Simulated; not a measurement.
# AuCo3, r2SCAN: a self-consistent calculation at fixed positions

Program: an electronic-structure code (development build), plane waves with its own PAW datasets. The cell is a known structure type with other elements put in, then strained and with its atoms displaced. It was generated, and needn't be a real material.

## Input

Lengths are in Å, energies in eV and positions fractional. Keys for the starting density, mixing and convergence are left out.

```yaml
crystal:
  lattice:
    - [3.654893, -0.036804, -0.046764]
    - [-0.036804, 3.634936, 0.054251]
    - [-0.046764, 0.054251, 3.66209]
  atoms:
    - { symbol: Au, position: [0.956369, 0.952613, 0.003908] }
    - { symbol: Co, position: [0.986765, 0.465426, 0.484884] }
    - { symbol: Co, position: [0.501231, 0.991803, 0.495952] }
    - { symbol: Co, position: [0.496284, 0.453325, 0.024172] }
kpoints:
  mp_grid: { grid: [5, 5, 5], shift: [0.5, 0.5, 0.5] }
magnetization:
  spin_polarized: false
scf:
  occupations: { method: fermi_dirac, width: 0.0221 }
  lower_state_search: "off"
hamiltonian:
  pseudopotentials: { kind: paw }
  xc: r2scan
basis:
  ecutwfc: 500
```

## Result

- Free energy: -28555.1061 eV per cell, -7138.7765 eV per atom (its zero depends on the PAW datasets)
- Energy extrapolated to zero smearing: -28555.0970 eV per cell
- Valence electrons: 70
- k-points at the start of the run: 63
- Spin: not polarised

Electrons near each atom are the smooth valence density's integral over a sphere (radii in Å: Au 1.40, Co 1.39). The spheres may overlap, only waves up to 11 Å⁻¹ are summed, and the values aren't ionic charges.

| Atom | Electrons |
|---|---|
| Au 1 | 18.33 |
| Co 2 | 16.94 |
| Co 3 | 16.95 |
| Co 4 | 16.96 |

Long-wave Fourier components of the smooth valence density, as its integral over the cell times exp(-iG·r), in electrons:

| h k l | d, Å | Re | Im |
|---|---|---|---|
| 0 0 1 | 3.660 | -0.32 | -4.09 |
| 1 0 0 | 3.654 | -0.78 | 4.61 |
| 0 1 0 | 3.633 | 0.05 | -2.28 |
| 1 0 -1 | 2.619 | -1.73 | 0.71 |
| 0 1 1 | 2.617 | -2.25 | 3.82 |
| 1 -1 0 | 2.602 | -1.78 | -1.12 |
| 1 0 1 | 2.554 | -1.58 | 2.10 |
| 1 1 0 | 2.551 | -3.18 | 5.06 |
| 0 1 -1 | 2.542 | -1.04 | -0.71 |
| 1 -1 -1 | 2.161 | 38.1 | -4.37 |
| 1 1 1 | 2.096 | 35.3 | 10.1 |
| 1 1 -1 | 2.090 | 34.7 | 10.9 |
| 1 -1 1 | 2.083 | 36.2 | -5.12 |
| 0 0 2 | 1.830 | 31.9 | -0.82 |

This state isn't known to be the ground state.
